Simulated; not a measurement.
# Br6Tm2, a composed functional: a self-consistent calculation at fixed positions

Program: an electronic-structure code (development build), plane waves with its own PAW datasets. The cell is a known structure type with other elements put in, at an estimated volume. It was generated, and needn't be a real material.

## Input

Lengths are in Å, energies in eV and positions fractional. Keys for the starting density, mixing and convergence are left out.

```yaml
crystal:
  lattice:
    - [3.91335074, 6.77811867, 0.0]
    - [-3.91335074, 6.77811867, 0.0]
    - [0.0, 0.0, 4.36173036]
  atoms:
    - { symbol: Br, position: [0.2971, 0.0858, 0.25] }
    - { symbol: Br, position: [0.9142, 0.3829, 0.75] }
    - { symbol: Br, position: [0.6171, 0.2971, 0.25] }
    - { symbol: Br, position: [0.7029, 0.9142, 0.75] }
    - { symbol: Br, position: [0.0858, 0.6171, 0.25] }
    - { symbol: Br, position: [0.3829, 0.7029, 0.75] }
    - { symbol: Tm, position: [0.6667, 0.6666, 0.25] }
    - { symbol: Tm, position: [0.3334, 0.3333, 0.75] }
kpoints:
  mp_grid: { grid: [3, 3, 4], shift: [0.0, 0.0, 0.5] }
magnetization:
  spin_polarized: false
scf:
  occupations: { method: fermi_dirac }
  lower_state_search: "off"
hamiltonian:
  pseudopotentials: { kind: paw }
  xc:
    exchange: { pbe: { weight: 1.0, kappa: 1.12, mu: 0.2663 } }
    correlation: pbe
basis:
  ecutwfc: 420
```

## Result

- Free energy: -42849.9499 eV per cell, -5356.2437 eV per atom (its zero depends on the PAW datasets)
- Energy extrapolated to zero smearing: -42849.4433 eV per cell
- Valence electrons: 88
- k-points at the start of the run: 10
- Spin: not polarised

Electrons near each atom are the smooth valence density's integral over a sphere (radii in Å: Br 1.40, Tm 1.40). The spheres may overlap, only waves up to 11 Å⁻¹ are summed, and the values aren't ionic charges.

| Atom | Electrons |
|---|---|
| Br 1 | 6.09 |
| Br 2 | 6.09 |
| Br 3 | 6.09 |
| Br 4 | 6.09 |
| Br 5 | 6.09 |
| Br 6 | 6.09 |
| Tm 7 | 20.64 |
| Tm 8 | 20.64 |

Long-wave Fourier components of the smooth valence density, as the integral over the cell of the density times exp(-iG·r), in electrons:

| h k l | d, Å | Re | Im |
|---|---|---|---|
| 0 1 0 | 6.778 | -22.8 | -0.01 |
| 1 0 0 | 6.778 | -22.8 | 0.01 |
| 1 1 0 | 6.778 | -22.8 | 0.00 |
| 1 -1 0 | 3.913 | 25.9 | -0.02 |
| 1 2 0 | 3.913 | 25.9 | 0.01 |
| 2 1 0 | 3.913 | 25.9 | -0.01 |
| 0 1 1 | 3.668 | 23.7 | 0.01 |
| 0 1 -1 | 3.668 | -23.7 | -0.01 |
| 1 0 1 | 3.668 | 23.7 | -0.01 |
| 1 0 -1 | 3.668 | -23.7 | 0.01 |
| 1 1 1 | 3.668 | -23.7 | 0.00 |
| 1 1 -1 | 3.668 | 23.7 | 0.00 |
| 0 2 0 | 3.389 | -18.4 | -0.01 |
| 2 0 0 | 3.389 | -18.4 | 0.01 |

This state isn't known to be the ground state. Spin polarisation was switched off, and a magnetic state may lie much lower.
